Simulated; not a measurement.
# La2Cu8P6, PBE: a self-consistent calculation at fixed positions

Program: an electronic-structure code (development build), plane waves with its own PAW datasets. The cell is strained, with displaced atoms. It was generated, and needn't be a real material.

## Input

Lengths are in Å, energies in eV and positions fractional. Keys for the starting density, mixing and convergence are left out.

```yaml
crystal:
  lattice:
    - [5.742577, -0.076091, -0.002034]
    - [-0.076091, 5.811026, -0.022018]
    - [-0.002584, -0.027971, 7.25403]
  atoms:
    - { symbol: La, position: [0.246037, 0.249426, 0.026405] }
    - { symbol: La, position: [0.74437, 0.761062, 0.97413] }
    - { symbol: Cu, position: [0.480055, 0.021671, 0.675464] }
    - { symbol: Cu, position: [0.471662, 0.488985, 0.67648] }
    - { symbol: Cu, position: [0.00995, 0.477058, 0.683974] }
    - { symbol: Cu, position: [0.013697, 0.018346, 0.667673] }
    - { symbol: Cu, position: [0.988483, 0.990714, 0.326136] }
    - { symbol: Cu, position: [0.979991, 0.519975, 0.328462] }
    - { symbol: Cu, position: [0.508919, 0.511413, 0.320557] }
    - { symbol: Cu, position: [0.519366, 0.983567, 0.326505] }
    - { symbol: P, position: [0.752685, 0.245146, 0.830992] }
    - { symbol: P, position: [0.253571, 0.744278, 0.844972] }
    - { symbol: P, position: [0.237261, 0.7468, 0.143425] }
    - { symbol: P, position: [0.761698, 0.237361, 0.149178] }
    - { symbol: P, position: [0.248136, 0.254138, 0.487166] }
    - { symbol: P, position: [0.750345, 0.75762, 0.528189] }
kpoints:
  mp_grid: { grid: [3, 3, 3], shift: [0.0, 0.5, 0.0] }
magnetization:
  spin_polarized: false
scf:
  occupations: { method: fermi_dirac }
  lower_state_search: "off"
hamiltonian:
  pseudopotentials: { kind: paw }
  xc: pbe
basis:
  ecutwfc: 420
```

## Result

- Free energy: -70043.2638 eV per cell, -4377.7040 eV per atom (its zero depends on the PAW datasets)
- Energy extrapolated to zero smearing: -70043.2132 eV per cell
- Valence electrons: 204
- k-points at the start of the run: 14
- Spin: not polarised

Electrons near each atom are the smooth valence density's integral over a sphere (radii in Å: La 1.40, Cu 1.40, P 1.39). The spheres may overlap, only waves up to 11 Å⁻¹ are summed, and the values aren't ionic charges.

| Atom | Electrons |
|---|---|
| La 1 | 8.37 |
| La 2 | 8.38 |
| Cu 3 | 18.92 |
| Cu 4 | 18.92 |
| Cu 5 | 18.93 |
| Cu 6 | 18.97 |
| Cu 7 | 18.87 |
| Cu 8 | 18.76 |
| Cu 9 | 18.71 |
| Cu 10 | 18.76 |
| P 11 | 4.91 |
| P 12 | 4.97 |
| P 13 | 4.90 |
| P 14 | 4.84 |
| P 15 | 4.89 |
| P 16 | 4.82 |

Long-wave Fourier components of the smooth valence density, as its integral over the cell times exp(-iG·r), in electrons:

| h k l | d, Å | Re | Im |
|---|---|---|---|
| 0 0 1 | 7.254 | -46.3 | 1.06 |
| 0 1 0 | 5.809 | 0.90 | -1.86 |
| 1 0 0 | 5.741 | 0.82 | -1.31 |
| 0 1 -1 | 4.551 | -10.7 | 1.88 |
| 0 1 1 | 4.518 | 7.82 | 0.28 |
| 1 0 -1 | 4.504 | -9.78 | 0.09 |
| 1 0 1 | 4.500 | 8.48 | 0.34 |
| 1 -1 0 | 4.138 | 8.36 | 3.09 |
| 1 1 0 | 4.031 | -7.49 | 0.53 |
| 0 0 2 | 3.627 | -62.7 | -0.15 |
| 1 -1 1 | 3.602 | -2.73 | -0.90 |
| 1 -1 -1 | 3.587 | -0.15 | 1.51 |
| 1 1 -1 | 3.532 | -0.77 | 1.53 |
| 1 1 1 | 3.514 | 0.49 | -1.27 |

This state isn't known to be the ground state.
